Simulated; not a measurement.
# Co2TbB2, r2SCAN +U: a self-consistent calculation at fixed positions

Program: an electronic-structure code (development build), plane waves with its own PAW datasets. The cell matches entry 1511007 of the Crystallography Open Database, at 1.014 times its volume per atom.

## Input

Lengths are in Å, energies in eV and positions fractional. Keys for the starting density, mixing and convergence are left out.

```yaml
crystal:
  lattice:
    - [-1.78644011, 1.78644011, 4.73052555]
    - [1.78644011, -1.78644011, 4.73052555]
    - [1.78644011, 1.78644011, -4.73052555]
  atoms:
    - { symbol: Co, position: [0.75, 0.25, 0.5], spin: 3.0 }
    - { symbol: Co, position: [0.25, 0.75, 0.5], spin: -3.0 }
    - { symbol: Tb, position: [0.0, 0.0, 0.0], spin: 6.0 }
    - { symbol: B, position: [0.375, 0.375, 0.0], spin: 0.0 }
    - { symbol: B, position: [0.625, 0.625, 0.0], spin: 0.0 }
kpoints:
  mp_grid: { grid: [5, 5, 7], shift: [0.5, 0.5, 0.0] }
magnetization:
  spin_polarized: true
scf:
  occupations: { method: methfessel_paxton, width: 0.0269 }
hamiltonian:
  pseudopotentials: { kind: paw }
  xc: r2scan
  hubbard:
    projectors: all-electron-ortho-atomic
    sites: [{ species: Co, l: d, u_eff: 2.76 }]
basis:
  ecutwfc: 500
```

## Result

- Free energy: -20530.9596 eV per cell, -4106.1919 eV per atom (its zero depends on the PAW datasets)
- Energy extrapolated to zero smearing: -20530.9596 eV per cell
- Valence electrons: 59
- k-points at the start of the run: 54
- Spin: collinear
- Total spin moment of the cell: about 6.2 μB

Electrons near each atom are the smooth valence density's integral over a sphere (radii in Å: Co 1.39, Tb 1.40, B 1.15). The spheres may overlap, only waves up to 11 Å⁻¹ are summed, and the values aren't ionic charges. The spin moments are the program's own, from other spheres that don't overlap.

| Atom | Electrons | Spin moment, μB |
|---|---|---|
| Co 1 | 17.13 | 1.60 |
| Co 2 | 17.12 | -1.66 |
| Tb 3 | 16.76 | 6.14 |
| B 4 | 2.82 | -0.02 |
| B 5 | 2.82 | -0.02 |

Long-wave Fourier components of the smooth valence density, as its integral over the cell times exp(-iG·r), in electrons:

| h k l | d, Å | Re | Im |
|---|---|---|---|
| 1 1 -1 | 4.731 | -14.8 | 0.00 |
| 1 0 -1 | 3.342 | 10.2 | -0.01 |
| 0 1 0 | 3.342 | 10.2 | -0.01 |
| 0 1 -1 | 3.342 | 10.2 | 0.01 |
| 1 0 0 | 3.342 | 10.2 | 0.01 |
| 0 0 1 | 2.526 | -11.0 | 0.00 |
| 1 -1 0 | 2.526 | -11.0 | 0.00 |
| 2 2 -2 | 2.365 | 29.2 | 0.00 |
| 2 1 -2 | 2.364 | 10.4 | 0.00 |
| 1 2 -2 | 2.364 | 10.4 | 0.00 |
| 2 1 -1 | 2.364 | 10.4 | -0.01 |
| 1 2 -1 | 2.364 | 10.4 | 0.01 |
| 0 2 -1 | 2.228 | 29.4 | 0.00 |
| 1 1 0 | 2.228 | 29.4 | 0.00 |

This state isn't known to be the ground state. An open f shell has many self-consistent states, and a run often ends in a higher one.
